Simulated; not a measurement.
# SrF2, PBE: a self-consistent calculation at fixed positions

Program: an electronic-structure code (development build), plane waves with its own PAW datasets. The cell is a known structure type with other elements put in, at an estimated volume. It was generated, and needn't be a real material.

## Input

Lengths are in Å, energies in eV and positions fractional. Keys for the starting density, mixing and convergence are left out.

```yaml
crystal:
  lattice:
    - [0.0, 3.016374, 3.016374]
    - [3.016374, 0.0, 3.016374]
    - [3.016374, 3.016374, 0.0]
  atoms:
    - { symbol: Sr, position: [0.0, 0.0, 0.0] }
    - { symbol: F, position: [0.25, 0.25, 0.25] }
    - { symbol: F, position: [0.75, 0.75, 0.75] }
kpoints:
  mp_grid: { grid: [5, 5, 5], shift: [0.0, 0.0, 0.0] }
magnetization:
  spin_polarized: false
scf:
  occupations: { method: fermi_dirac }
  lower_state_search: "off"
hamiltonian:
  pseudopotentials: { kind: paw }
  xc: pbe
basis:
  ecutwfc: 420
```

## Result

- Free energy: -5167.1295 eV per cell, -1722.3765 eV per atom (its zero depends on the PAW datasets)
- Energy extrapolated to zero smearing: -5167.1295 eV per cell
- Valence electrons: 24
- k-points at the start of the run: 10
- Spin: not polarised

Electrons near each atom are the smooth valence density's integral over a sphere (radii in Å: Sr 1.40, F 0.96). The spheres may overlap, only waves up to 11 Å⁻¹ are summed, and the values aren't ionic charges.

| Atom | Electrons |
|---|---|
| Sr 1 | 7.97 |
| F 2 | 6.70 |
| F 3 | 6.70 |

Long-wave Fourier components of the smooth valence density, as its integral over the cell times exp(-iG·r), in electrons:

| h k l | d, Å | Re | Im |
|---|---|---|---|
| 0 0 1 | 3.483 | 5.47 | 0.00 |
| 0 1 0 | 3.483 | 5.47 | 0.00 |
| 1 0 0 | 3.483 | 5.47 | 0.00 |
| 1 1 1 | 3.483 | 5.47 | 0.00 |
| 0 1 1 | 3.016 | -6.49 | 0.00 |
| 1 0 1 | 3.016 | -6.49 | 0.00 |
| 1 1 0 | 3.016 | -6.49 | 0.00 |
| 0 1 -1 | 2.133 | 11.3 | 0.00 |
| 1 0 -1 | 2.133 | 11.3 | 0.00 |
| 1 1 2 | 2.133 | 11.3 | 0.00 |
| 1 -1 0 | 2.133 | 11.3 | 0.00 |
| 1 2 1 | 2.133 | 11.3 | 0.00 |
| 2 1 1 | 2.133 | 11.3 | 0.00 |
| 1 1 -1 | 1.819 | 1.78 | 0.00 |

This state isn't known to be the ground state.
